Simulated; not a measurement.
# Ho2O2Cl2, PBE: a self-consistent calculation at fixed positions

Program: an electronic-structure code (development build), plane waves with its own PAW datasets. The cell is strained, with displaced atoms. It was generated, and needn't be a real material.

## Input

Lengths are in Å, energies in eV and positions fractional. Keys for the starting density, mixing and convergence are left out.

```yaml
crystal:
  lattice:
    - [3.776694, 0.021359, 0.016562]
    - [0.021359, 3.789538, 0.009446]
    - [0.028088, 0.016019, 6.413695]
  atoms:
    - { symbol: Ho, position: [0.990347, 0.495147, 0.176826] }
    - { symbol: Ho, position: [0.483319, 0.007262, 0.831903] }
    - { symbol: O, position: [0.989346, 0.007754, 0.000351] }
    - { symbol: O, position: [0.476127, 0.502149, 0.004464] }
    - { symbol: Cl, position: [0.002139, 0.510518, 0.630996] }
    - { symbol: Cl, position: [0.515882, 0.998362, 0.375401] }
kpoints:
  mp_grid: { grid: [5, 5, 3], shift: [0.5, 0.5, 0.0] }
magnetization:
  spin_polarized: false
scf:
  occupations: { method: fermi_dirac }
  lower_state_search: "off"
hamiltonian:
  pseudopotentials: { kind: paw }
  xc: pbe
basis:
  ecutwfc: 420
```

## Result

- Free energy: -25938.5508 eV per cell, -4323.0918 eV per atom (its zero depends on the PAW datasets)
- Energy extrapolated to zero smearing: -25937.9371 eV per cell
- Valence electrons: 68
- k-points at the start of the run: 38
- Spin: not polarised

Electrons near each atom are the smooth valence density's integral over a sphere (radii in Å: Ho 1.40, O 0.95, Cl 1.28). The spheres may overlap, only waves up to 11 Å⁻¹ are summed, and the values aren't ionic charges.

| Atom | Electrons |
|---|---|
| Ho 1 | 19.15 |
| Ho 2 | 19.16 |
| O 3 | 5.77 |
| O 4 | 5.77 |
| Cl 5 | 6.29 |
| Cl 6 | 6.30 |

Long-wave Fourier components of the smooth valence density, as its integral over the cell times exp(-iG·r), in electrons:

| h k l | d, Å | Re | Im |
|---|---|---|---|
| 0 0 1 | 6.413 | 20.4 | -0.48 |
| 0 1 0 | 3.789 | -0.01 | -1.01 |
| 1 0 0 | 3.776 | 0.13 | -0.70 |
| 0 1 1 | 3.269 | 0.58 | 18.8 |
| 1 0 1 | 3.267 | 1.87 | -20.4 |
| 0 1 -1 | 3.255 | 0.55 | -20.5 |
| 1 0 -1 | 3.242 | -2.90 | 18.3 |
| 0 0 2 | 3.207 | -6.68 | 0.59 |
| 1 1 0 | 2.690 | -22.5 | -0.72 |
| 1 -1 0 | 2.660 | -22.2 | -0.90 |
| 1 1 1 | 2.489 | 0.13 | -0.42 |
| 1 1 -1 | 2.472 | 0.74 | -0.59 |
| 1 -1 1 | 2.459 | 1.89 | 0.18 |
| 1 0 2 | 2.455 | 0.04 | -24.0 |

This state isn't known to be the ground state.
